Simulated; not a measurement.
# Pd2InSm, r2SCAN0: a self-consistent calculation at fixed positions

Program: an electronic-structure code (development build), plane waves with its own PAW datasets. The cell is a known structure type with other elements put in, at an estimated volume. It was generated, and needn't be a real material.

## Input

Lengths are in Å, energies in eV and positions fractional. Keys for the starting density, mixing and convergence are left out.

```yaml
crystal:
  lattice:
    - [0.0, 3.43706351, 3.43706351]
    - [3.43706351, 0.0, 3.43706351]
    - [3.43706351, 3.43706351, 0.0]
  atoms:
    - { symbol: Pd, position: [0.25, 0.25, 0.25], spin: 1.0 }
    - { symbol: Pd, position: [0.75, 0.75, 0.75], spin: -1.0 }
    - { symbol: In, position: [0.0, 0.0, 0.0] }
    - { symbol: Sm, position: [0.5, 0.5, 0.5], spin: 5.0 }
kpoints:
  mp_grid: { grid: [3, 3, 3], shift: [0, 0, 0] }
magnetization:
  spin_polarized: true
scf:
  occupations: { method: fermi_dirac }
hamiltonian:
  pseudopotentials: { kind: paw }
  xc: r2scan0
basis:
  ecutwfc: 500
```

## Result

The hybrid ran on the mesh above. Its free energy and density were then corrected to a 5×5×5 mesh, by adding the change that an r2SCAN run showed between the two meshes.

- Free energy: -27839.7008 eV per cell, -6959.9252 eV per atom (its zero depends on the PAW datasets)
- Valence electrons: 65
- Spin: collinear
- Total spin moment of the cell: about 5.3 μB

Electrons near each atom are the smooth valence density's integral over a sphere (radii in Å: Pd 1.40, In 1.40, Sm 1.40). The spheres may overlap, only waves up to 11 Å⁻¹ are summed, and the values aren't ionic charges. The spin moments are the program's own, from other spheres that don't overlap.

| Atom | Electrons | Spin moment, μB |
|---|---|---|
| Pd 1 | 17.35 | 0.02 |
| Pd 2 | 17.35 | 0.02 |
| In 3 | 11.47 | -0.02 |
| Sm 4 | 13.57 | 5.12 |

Long-wave Fourier components of the smooth valence density, as the integral over the cell of the density times exp(-iG·r), in electrons:

| h k l | d, Å | Re | Im |
|---|---|---|---|
| 0 0 1 | 3.969 | -1.44 | 0.00 |
| 0 1 0 | 3.969 | -1.44 | 0.00 |
| 1 0 0 | 3.969 | -1.44 | 0.00 |
| 1 1 1 | 3.969 | -1.44 | 0.00 |
| 0 1 1 | 3.437 | -7.79 | 0.00 |
| 1 0 1 | 3.437 | -7.79 | 0.00 |
| 1 1 0 | 3.437 | -7.79 | 0.00 |
| 0 1 -1 | 2.430 | 32.0 | 0.00 |
| 1 0 -1 | 2.430 | 32.0 | 0.00 |
| 1 1 2 | 2.430 | 32.0 | 0.00 |
| 1 2 1 | 2.430 | 31.9 | 0.00 |
| 1 -1 0 | 2.430 | 32.0 | 0.00 |
| 2 1 1 | 2.430 | 32.0 | 0.00 |
| 0 1 2 | 2.073 | -0.35 | 0.00 |

This state isn't known to be the ground state. The atoms' spin moments are those before the correction to the finer mesh. A hybrid can settle in a wrong state on a partly filled d or f shell, so these values are doubtful.
